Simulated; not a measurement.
# Be5Sr2Fe9, PBE: a self-consistent calculation at fixed positions

Program: an electronic-structure code (development build), plane waves with its own PAW datasets. The cell is a known structure type with other elements put in, then strained and with its atoms displaced. It was generated, and needn't be a real material.

## Input

Lengths are in Å, energies in eV and positions fractional. Keys for the starting density, mixing and convergence are left out.

```yaml
crystal:
  lattice:
    - [3.986826, -0.006534, 0.102601]
    - [-0.006534, 4.074859, -0.051419]
    - [0.29842, -0.149554, 11.495501]
  atoms:
    - { symbol: Be, position: [0.005545, 0.48455, 0.490762] }
    - { symbol: Be, position: [0.52789, 0.985588, 0.505311] }
    - { symbol: Be, position: [0.490539, 0.519433, 0.332846] }
    - { symbol: Be, position: [0.487134, 0.477621, 0.663003] }
    - { symbol: Be, position: [0.480901, 0.490576, 0.998209] }
    - { symbol: Sr, position: [0.007627, 0.020687, 0.169925] }
    - { symbol: Sr, position: [0.004062, 0.99596, 0.837951] }
    - { symbol: Fe, position: [0.991517, 0.011076, 0.505699] }
    - { symbol: Fe, position: [0.979713, 0.526469, 0.330422] }
    - { symbol: Fe, position: [0.504893, 0.990285, 0.327395] }
    - { symbol: Fe, position: [0.022422, 0.488756, 0.675998] }
    - { symbol: Fe, position: [0.493001, 0.005456, 0.683736] }
    - { symbol: Fe, position: [0.500482, 0.528581, 0.153055] }
    - { symbol: Fe, position: [0.479734, 0.486337, 0.843463] }
    - { symbol: Fe, position: [0.00917, 0.501496, 0.995313] }
    - { symbol: Fe, position: [0.506323, 0.992898, 0.007885] }
kpoints:
  mp_grid: { grid: [5, 5, 2], shift: [0.0, 0.0, 0.0] }
magnetization:
  spin_polarized: false
scf:
  occupations: { method: fermi_dirac }
  lower_state_search: "off"
hamiltonian:
  pseudopotentials: { kind: paw }
  xc: pbe
basis:
  ecutwfc: 420
```

## Result

- Free energy: -47859.0467 eV per cell, -2991.1904 eV per atom (its zero depends on the PAW datasets)
- Energy extrapolated to zero smearing: -47858.5713 eV per cell
- Valence electrons: 174
- k-points at the start of the run: 26
- Spin: not polarised

Electrons near each atom are the smooth valence density's integral over a sphere (radii in Å: Be 1.31, Sr 1.40, Fe 1.40). The spheres may overlap, only waves up to 11 Å⁻¹ are summed, and the values aren't ionic charges.

| Atom | Electrons |
|---|---|
| Be 1 | 2.98 |
| Be 2 | 2.92 |
| Be 3 | 3.27 |
| Be 4 | 3.31 |
| Be 5 | 4.88 |
| Sr 6 | 8.55 |
| Sr 7 | 8.59 |
| Fe 8 | 16.01 |
| Fe 9 | 16.09 |
| Fe 10 | 15.97 |
| Fe 11 | 15.98 |
| Fe 12 | 16.01 |
| Fe 13 | 16.09 |
| Fe 14 | 16.13 |
| Fe 15 | 16.03 |
| Fe 16 | 15.97 |

Long-wave Fourier components of the smooth valence density, as its integral over the cell times exp(-iG·r), in electrons:

| h k l | d, Å | Re | Im |
|---|---|---|---|
| 0 0 1 | 11.481 | 10.7 | 0.92 |
| 0 0 2 | 5.741 | -6.20 | 0.53 |
| 0 1 0 | 4.074 | -3.53 | 1.86 |
| 1 0 0 | 3.983 | -4.02 | -2.13 |
| 0 1 -1 | 3.871 | -26.8 | 1.98 |
| 0 0 3 | 3.827 | 27.5 | -3.50 |
| 1 0 1 | 3.824 | -16.8 | -1.20 |
| 0 1 1 | 3.809 | -14.5 | 0.35 |
| 1 0 -1 | 3.704 | -27.1 | -3.15 |
| 0 1 -2 | 3.363 | 15.5 | 1.03 |
| 1 0 2 | 3.354 | 15.2 | 2.92 |
| 0 1 2 | 3.283 | 12.9 | -2.98 |
| 1 0 -2 | 3.196 | 18.8 | 0.36 |
| 0 0 4 | 2.870 | -0.04 | -1.29 |

This state isn't known to be the ground state.
